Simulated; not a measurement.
# V2F4, PBE: a self-consistent calculation at fixed positions

Program: an electronic-structure code (development build), plane waves with its own PAW datasets. The cell is a known structure type with other elements put in, at an estimated volume. It was generated, and needn't be a real material.

## Input

Lengths are in Å, energies in eV and positions fractional. Keys for the starting density, mixing and convergence are left out.

```yaml
crystal:
  lattice:
    - [4.99143073, 0.0, 0.0]
    - [0.0, 4.99143073, 0.0]
    - [0.0, 0.0, 3.28112536]
  atoms:
    - { symbol: V, position: [0.0, 0.0, 0.0], spin: 3.0 }
    - { symbol: V, position: [0.5, 0.5, 0.5], spin: 3.0 }
    - { symbol: F, position: [0.304, 0.304, 0.0] }
    - { symbol: F, position: [0.696, 0.696, 0.0] }
    - { symbol: F, position: [0.804, 0.196, 0.5] }
    - { symbol: F, position: [0.196, 0.804, 0.5] }
kpoints:
  mp_grid: { grid: [4, 4, 6], shift: [0.5, 0.5, 0.0] }
magnetization:
  spin_polarized: true
scf:
  occupations: { method: fermi_dirac }
hamiltonian:
  pseudopotentials: { kind: paw }
  xc: pbe
basis:
  ecutwfc: 420
```

## Result

- Free energy: -9061.7738 eV per cell, -1510.2956 eV per atom (its zero depends on the PAW datasets)
- Energy extrapolated to zero smearing: -9061.7720 eV per cell
- Valence electrons: 54
- k-points at the start of the run: 12
- Spin: collinear
- Total spin moment of the cell: about 6.0 μB

Electrons near each atom are the smooth valence density's integral over a sphere (radii in Å: V 1.40, F 0.96). The spheres may overlap, only waves up to 11 Å⁻¹ are summed, and the values aren't ionic charges. The spin moments are the program's own, from other spheres that don't overlap.

| Atom | Electrons | Spin moment, μB |
|---|---|---|
| V 1 | 12.00 | 2.31 |
| V 2 | 12.00 | 2.31 |
| F 3 | 6.72 | 0.02 |
| F 4 | 6.72 | 0.02 |
| F 5 | 6.72 | 0.02 |
| F 6 | 6.72 | 0.02 |

Long-wave Fourier components of the smooth valence density, as its integral over the cell times exp(-iG·r), in electrons:

| h k l | d, Å | Re | Im |
|---|---|---|---|
| 1 1 0 | 3.530 | 21.0 | 0.00 |
| 1 -1 0 | 3.530 | 21.0 | 0.00 |
| 0 1 1 | 2.742 | 8.81 | 0.00 |
| 0 1 -1 | 2.742 | 8.81 | 0.00 |
| 1 0 1 | 2.742 | 8.81 | 0.00 |
| 1 0 -1 | 2.742 | 8.81 | 0.00 |
| 0 2 0 | 2.496 | -0.52 | 0.00 |
| 2 0 0 | 2.496 | -0.52 | 0.00 |
| 1 1 1 | 2.403 | -16.8 | 0.00 |
| 1 1 -1 | 2.403 | -16.8 | 0.00 |
| 1 -1 1 | 2.403 | 16.8 | 0.00 |
| 1 -1 -1 | 2.403 | 16.8 | 0.00 |
| 1 2 0 | 2.232 | 10.5 | 0.00 |
| 1 -2 0 | 2.232 | -10.5 | 0.00 |

This state isn't known to be the ground state.
